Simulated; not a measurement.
# Ag6Si2, PBE: a self-consistent calculation at fixed positions

Program: an electronic-structure code (development build), plane waves with its own PAW datasets. The cell is a known structure type with other elements put in, then strained and with its atoms displaced. It was generated, and needn't be a real material.

## Input

Lengths are in Å, energies in eV and positions fractional. Keys for the starting density, mixing and convergence are left out.

```yaml
crystal:
  lattice:
    - [5.805046, -0.10299, -0.020629]
    - [-0.082492, 4.693724, 0.054572]
    - [-0.01792, 0.059185, 4.954569]
  atoms:
    - { symbol: Ag, position: [0.001757, 0.256057, 0.650405] }
    - { symbol: Ag, position: [0.513603, 0.248609, 0.657374] }
    - { symbol: Ag, position: [0.500839, 0.757087, 0.348717] }
    - { symbol: Ag, position: [0.008691, 0.755543, 0.335458] }
    - { symbol: Ag, position: [0.24671, 0.763302, 0.830196] }
    - { symbol: Ag, position: [0.746307, 0.259303, 0.176338] }
    - { symbol: Si, position: [0.254887, 0.238448, 0.176931] }
    - { symbol: Si, position: [0.747749, 0.747622, 0.832513] }
kpoints:
  mp_grid: { grid: [3, 4, 4], shift: [0.0, 0.0, 0.5] }
magnetization:
  spin_polarized: false
scf:
  occupations: { method: fermi_dirac, width: 0.0629 }
  lower_state_search: "off"
hamiltonian:
  pseudopotentials: { kind: paw }
  xc: pbe
basis:
  ecutwfc: 420
```

## Result

- Free energy: -46813.4108 eV per cell, -5851.6763 eV per atom (its zero depends on the PAW datasets)
- Energy extrapolated to zero smearing: -46813.3906 eV per cell
- Valence electrons: 122
- k-points at the start of the run: 24
- Spin: not polarised

Electrons near each atom are the smooth valence density's integral over a sphere (radii in Å: Ag 1.40, Si 1.40). The spheres may overlap, only waves up to 11 Å⁻¹ are summed, and the values aren't ionic charges.

| Atom | Electrons |
|---|---|
| Ag 1 | 18.14 |
| Ag 2 | 18.16 |
| Ag 3 | 18.15 |
| Ag 4 | 18.15 |
| Ag 5 | 18.12 |
| Ag 6 | 18.14 |
| Si 7 | 3.06 |
| Si 8 | 3.05 |

Long-wave Fourier components of the smooth valence density, as its integral over the cell times exp(-iG·r), in electrons:

| h k l | d, Å | Re | Im |
|---|---|---|---|
| 1 0 0 | 5.802 | -0.13 | 0.42 |
| 0 0 1 | 4.954 | -18.7 | -0.81 |
| 0 1 0 | 4.691 | 1.33 | -0.04 |
| 1 0 -1 | 3.780 | -20.7 | -0.30 |
| 1 0 1 | 3.755 | 21.5 | -1.03 |
| 1 -1 0 | 3.712 | -27.9 | -2.80 |
| 1 1 0 | 3.587 | 26.0 | -1.56 |
| 0 1 1 | 3.446 | 18.7 | 1.55 |
| 0 1 -1 | 3.367 | -18.8 | 0.77 |
| 1 -1 -1 | 3.003 | -9.27 | -2.10 |
| 1 -1 1 | 2.939 | -9.51 | -2.87 |
| 1 1 1 | 2.924 | 10.8 | 0.36 |
| 2 0 0 | 2.901 | 22.6 | -4.90 |
| 1 1 -1 | 2.886 | 9.64 | 1.10 |

This state isn't known to be the ground state.
